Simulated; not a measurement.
# B3La3Pt6, a composed functional: a self-consistent calculation at fixed positions

Program: an electronic-structure code (development build), plane waves with its own PAW datasets. The cell is a slab in vacuum. It was generated, and needn't be a real material.

## Input

Lengths are in Å, energies in eV and positions fractional. Keys for the starting density, mixing and convergence are left out.

```yaml
crystal:
  lattice:
    - [7.791697, 0.0, 0.0]
    - [-0.01943, -5.463041, 0.0]
    - [0.0, 0.0, 17.315323]
  atoms:
    - { symbol: B, position: [0.505092, 0.861308, 0.083322] }
    - { symbol: B, position: [0.820987, 0.368254, 0.067312] }
    - { symbol: B, position: [0.161689, 0.114444, 0.210814] }
    - { symbol: La, position: [0.004946, 0.838871, 0.070633] }
    - { symbol: La, position: [0.332647, 0.371739, 0.074673] }
    - { symbol: La, position: [0.675458, 0.125788, 0.21236] }
    - { symbol: Pt, position: [0.001931, 0.841157, 0.247426] }
    - { symbol: Pt, position: [0.343541, 0.843162, 0.162704] }
    - { symbol: Pt, position: [0.648277, 0.600039, 0.130293] }
    - { symbol: Pt, position: [0.008042, 0.407836, 0.17106] }
    - { symbol: Pt, position: [0.340133, 0.377836, 0.254596] }
    - { symbol: Pt, position: [0.665666, 0.125706, 0.022851] }
kpoints:
  mp_grid: { grid: [3, 4, 1], shift: [0.0, 0.5, 0.0] }
magnetization:
  spin_polarized: false
scf:
  occupations: { method: fermi_dirac }
hamiltonian:
  pseudopotentials: { kind: paw }
  xc:
    exchange: { pbe: { weight: 1.0, kappa: 1.103, mu: 0.2383 } }
    correlation: { pbesol: 1.0 }
basis:
  ecutwfc: 420
```

## Result

- Free energy: -94792.2405 eV per cell, -7899.3534 eV per atom (its zero depends on the PAW datasets)
- Energy extrapolated to zero smearing: -94792.1229 eV per cell
- Valence electrons: 150
- k-points at the start of the run: 6
- Spin: not polarised

Electrons near each atom are the smooth valence density's integral over a sphere (radii in Å: B 1.15, La 1.40, Pt 1.40). The spheres may overlap, only waves up to 11 Å⁻¹ are summed, and the values aren't ionic charges.

| Atom | Electrons |
|---|---|
| B 1 | 3.38 |
| B 2 | 2.94 |
| B 3 | 3.05 |
| La 4 | 8.23 |
| La 5 | 8.28 |
| La 6 | 8.22 |
| Pt 7 | 16.99 |
| Pt 8 | 17.32 |
| Pt 9 | 17.27 |
| Pt 10 | 17.10 |
| Pt 11 | 16.88 |
| Pt 12 | 17.13 |

Long-wave Fourier components of the smooth valence density, as the integral over the cell of the density times exp(-iG·r), in electrons:

| h k l | d, Å | Re | Im |
|---|---|---|---|
| 0 0 1 | 17.315 | 74.4 | -107 |
| 0 0 2 | 8.658 | -31.8 | -75.5 |
| 1 0 0 | 7.792 | -2.92 | -0.98 |
| 1 0 1 | 7.105 | -21.1 | 8.17 |
| 1 0 -1 | 7.105 | 2.80 | 16.9 |
| 1 0 2 | 5.792 | -11.6 | 29.3 |
| 1 0 -2 | 5.792 | -17.6 | 20.2 |
| 0 0 3 | 5.772 | -31.6 | 2.07 |
| 0 1 0 | 5.463 | -2.84 | -1.34 |
| 0 1 1 | 5.210 | 5.86 | 5.60 |
| 0 1 -1 | 5.210 | -3.00 | -10.0 |
| 1 0 3 | 4.638 | 11.3 | 24.3 |
| 1 0 -3 | 4.638 | -21.6 | -2.50 |
| 0 1 2 | 4.620 | 18.0 | 1.26 |

This state isn't known to be the ground state.
